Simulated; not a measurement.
# PtFeO6, BLYP: a self-consistent calculation at fixed positions

Program: an electronic-structure code (development build), plane waves with its own PAW datasets. The cell is a known structure type with other elements put in, then strained and with its atoms displaced. It was generated, and needn't be a real material.

## Input

Lengths are in Å, energies in eV and positions fractional. Keys for the starting density, mixing and convergence are left out.

```yaml
crystal:
  lattice:
    - [4.589751, 0.044139, -0.029952]
    - [-2.25665, 3.876763, 0.063437]
    - [-0.05306, -2.547701, 4.042944]
  atoms:
    - { symbol: Pt, position: [0.00954, 0.983581, 0.00148] }
    - { symbol: Fe, position: [0.459815, 0.01814, 0.497023] }
    - { symbol: O, position: [0.22179, 0.890252, 0.768881] }
    - { symbol: O, position: [0.905958, 0.105344, 0.734245] }
    - { symbol: O, position: [0.610572, 0.48592, 0.801739] }
    - { symbol: O, position: [0.810569, 0.152692, 0.270815] }
    - { symbol: O, position: [0.145619, 0.875049, 0.209483] }
    - { symbol: O, position: [0.397222, 0.582696, 0.28491] }
kpoints:
  mp_grid: { grid: [5, 5, 5], shift: [0.5, 0.0, 0.0] }
magnetization:
  spin_polarized: false
scf:
  occupations: { method: fermi_dirac }
  lower_state_search: "off"
hamiltonian:
  pseudopotentials: { kind: paw }
  xc: blyp
basis:
  ecutwfc: 420
```

## Result

- Free energy: -20430.1320 eV per cell, -2553.7665 eV per atom (its zero depends on the PAW datasets)
- Energy extrapolated to zero smearing: -20430.0399 eV per cell
- Valence electrons: 70
- k-points at the start of the run: 63
- Spin: not polarised

Electrons near each atom are the smooth valence density's integral over a sphere (radii in Å: Pt 1.40, Fe 1.40, O 0.95). The spheres may overlap, only waves up to 11 Å⁻¹ are summed, and the values aren't ionic charges.

| Atom | Electrons |
|---|---|
| Pt 1 | 21.32 |
| Fe 2 | 19.03 |
| O 3 | 6.24 |
| O 4 | 5.82 |
| O 5 | 5.87 |
| O 6 | 5.85 |
| O 7 | 6.46 |
| O 8 | 5.77 |

Long-wave Fourier components of the smooth valence density, as its integral over the cell times exp(-iG·r), in electrons:

| h k l | d, Å | Re | Im |
|---|---|---|---|
| 0 0 1 | 4.074 | 1.27 | -0.32 |
| 1 0 0 | 3.793 | 2.37 | -5.07 |
| 1 -1 0 | 3.760 | 1.77 | -5.69 |
| 0 1 -1 | 3.686 | -2.30 | 3.38 |
| 1 0 -1 | 3.339 | 25.6 | 1.00 |
| 0 1 0 | 3.324 | 27.5 | 1.28 |
| 1 -1 1 | 3.264 | 28.5 | 1.59 |
| 1 -1 -1 | 2.439 | 12.8 | -4.56 |
| 1 0 1 | 2.427 | 15.4 | 1.86 |
| 0 1 -2 | 2.376 | 13.0 | 2.90 |
| 2 -1 0 | 2.294 | 4.82 | 5.99 |
| 1 1 -1 | 2.280 | 12.4 | 1.63 |
| 1 -2 1 | 2.242 | 4.17 | 2.13 |
| 0 1 1 | 2.095 | -0.54 | 3.00 |

This state isn't known to be the ground state.
